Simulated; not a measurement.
# Ge4KAlO6, r2SCAN: a self-consistent calculation at fixed positions

Program: an electronic-structure code (development build), plane waves with its own PAW datasets. The cell is a known structure type with other elements put in, at an estimated volume. It was generated, and needn't be a real material.

## Input

Lengths are in Å, energies in eV and positions fractional. Keys for the starting density, mixing and convergence are left out.

```yaml
crystal:
  lattice:
    - [4.967102, 0.0, 0.0]
    - [-2.483551, 4.301641, 0.0]
    - [0.0, 0.0, 8.410377]
  atoms:
    - { symbol: Ge, position: [0.33333, 0.66667, 0.29528] }
    - { symbol: Ge, position: [0.66667, 0.33333, 0.29528] }
    - { symbol: Ge, position: [0.33333, 0.66667, 0.70472] }
    - { symbol: Ge, position: [0.66667, 0.33333, 0.70472] }
    - { symbol: K, position: [0.0, 0.0, 0.0] }
    - { symbol: Al, position: [0.0, 0.0, 0.5] }
    - { symbol: O, position: [0.5, 0.5, 0.1861] }
    - { symbol: O, position: [0.0, 0.5, 0.1861] }
    - { symbol: O, position: [0.5, 0.0, 0.1861] }
    - { symbol: O, position: [0.5, 0.5, 0.8139] }
    - { symbol: O, position: [0.5, 0.0, 0.8139] }
    - { symbol: O, position: [0.0, 0.5, 0.8139] }
kpoints:
  mp_grid: { grid: [4, 4, 2], shift: [0.0, 0.0, 0.0] }
magnetization:
  spin_polarized: false
scf:
  occupations: { method: methfessel_paxton, width: 0.0341 }
  lower_state_search: "off"
hamiltonian:
  pseudopotentials: { kind: paw }
  xc: r2scan
basis:
  ecutwfc: 500
```

## Result

- Free energy: -22700.7178 eV per cell, -1891.7265 eV per atom (its zero depends on the PAW datasets)
- Energy extrapolated to zero smearing: -22700.7180 eV per cell
- Valence electrons: 104
- k-points at the start of the run: 8
- Spin: not polarised

Electrons near each atom are the smooth valence density's integral over a sphere (radii in Å: Ge 1.40, K 1.40, Al 1.40, O 0.95). The spheres may overlap, only waves up to 11 Å⁻¹ are summed, and the values aren't ionic charges.

| Atom | Electrons |
|---|---|
| Ge 1 | 15.01 |
| Ge 2 | 15.01 |
| Ge 3 | 15.01 |
| Ge 4 | 15.01 |
| K 5 | 7.88 |
| Al 6 | 1.59 |
| O 7 | 5.94 |
| O 8 | 5.94 |
| O 9 | 5.94 |
| O 10 | 5.94 |
| O 11 | 5.94 |
| O 12 | 5.94 |

Long-wave Fourier components of the smooth valence density, as its integral over the cell times exp(-iG·r), in electrons:

| h k l | d, Å | Re | Im |
|---|---|---|---|
| 0 0 1 | 8.410 | 4.88 | 0.00 |
| 0 1 0 | 4.302 | -25.4 | 0.00 |
| 1 0 0 | 4.302 | -25.4 | 0.00 |
| 1 -1 0 | 4.302 | -25.4 | 0.00 |
| 0 0 2 | 4.205 | -51.4 | 0.00 |
| 0 1 1 | 3.830 | 7.37 | 0.00 |
| 0 1 -1 | 3.830 | 7.37 | 0.00 |
| 1 0 1 | 3.830 | 7.37 | 0.00 |
| 1 0 -1 | 3.830 | 7.37 | 0.00 |
| 1 -1 1 | 3.830 | 7.37 | 0.00 |
| 1 -1 -1 | 3.830 | 7.37 | 0.00 |
| 0 1 2 | 3.007 | 27.8 | 0.00 |
| 0 1 -2 | 3.007 | 27.8 | 0.00 |
| 1 0 2 | 3.007 | 27.8 | 0.00 |

This state isn't known to be the ground state.
